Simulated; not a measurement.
# Nd2Ni2F2P2, a composed functional: a self-consistent calculation at fixed positions

Program: an electronic-structure code (development build), plane waves with its own PAW datasets. The cell is a known structure type with other elements put in, then strained and with its atoms displaced. It was generated, and needn't be a real material.

## Input

Lengths are in Å, energies in eV and positions fractional. Keys for the starting density, mixing and convergence are left out.

```yaml
crystal:
  lattice:
    - [4.100979, -0.054196, 0.044797]
    - [-0.054196, 4.007081, -0.042205]
    - [0.08968, -0.084492, 8.226293]
  atoms:
    - { symbol: Nd, position: [0.253899, 0.258493, 0.137832] }
    - { symbol: Nd, position: [0.758265, 0.742434, 0.851071] }
    - { symbol: Ni, position: [0.74959, 0.261036, 0.500875] }
    - { symbol: Ni, position: [0.265858, 0.767792, 0.492357] }
    - { symbol: F, position: [0.723679, 0.259633, 0.004389] }
    - { symbol: F, position: [0.242352, 0.739172, 0.989736] }
    - { symbol: P, position: [0.255561, 0.251022, 0.621988] }
    - { symbol: P, position: [0.740966, 0.757458, 0.374765] }
kpoints:
  mp_grid: { grid: [5, 5, 3], shift: [0.5, 0.0, 0.0] }
magnetization:
  spin_polarized: false
scf:
  occupations: { method: fermi_dirac }
  lower_state_search: standard
hamiltonian:
  pseudopotentials: { kind: paw }
  xc: { exchange: r2scan, correlation: pbesol }
basis:
  ecutwfc: 500
```

## Result

- Free energy: -29560.7803 eV per cell, -3695.0975 eV per atom (its zero depends on the PAW datasets)
- Energy extrapolated to zero smearing: -29560.4303 eV per cell
- Valence electrons: 88
- k-points at the start of the run: 38
- Spin: not polarised

Electrons near each atom are the smooth valence density's integral over a sphere (radii in Å: Nd 1.40, Ni 1.38, F 0.96, P 1.39). The spheres may overlap, only waves up to 11 Å⁻¹ are summed, and the values aren't ionic charges.

| Atom | Electrons |
|---|---|
| Nd 1 | 11.60 |
| Nd 2 | 11.56 |
| Ni 3 | 17.97 |
| Ni 4 | 18.00 |
| F 5 | 6.84 |
| F 6 | 6.84 |
| P 7 | 4.81 |
| P 8 | 4.85 |

Long-wave Fourier components of the smooth valence density, as its integral over the cell times exp(-iG·r), in electrons:

| h k l | d, Å | Re | Im |
|---|---|---|---|
| 0 0 1 | 8.223 | -12.1 | -0.02 |
| 0 0 2 | 4.112 | 38.6 | 1.46 |
| 1 0 0 | 4.099 | -2.31 | -0.02 |
| 0 1 0 | 4.005 | -0.90 | -0.06 |
| 1 0 1 | 3.700 | -8.26 | 0.05 |
| 1 0 -1 | 3.638 | 10.4 | -1.19 |
| 0 1 -1 | 3.630 | 6.81 | -0.16 |
| 0 1 1 | 3.572 | -10.6 | -0.51 |
| 1 0 2 | 2.935 | -15.6 | -0.49 |
| 1 -1 0 | 2.903 | -21.4 | -2.52 |
| 0 1 -2 | 2.899 | 18.0 | -1.35 |
| 1 0 -2 | 2.872 | 10.9 | -1.16 |
| 0 1 2 | 2.840 | -17.5 | -0.78 |
| 1 1 0 | 2.828 | 21.3 | -2.00 |

This state isn't known to be the ground state.
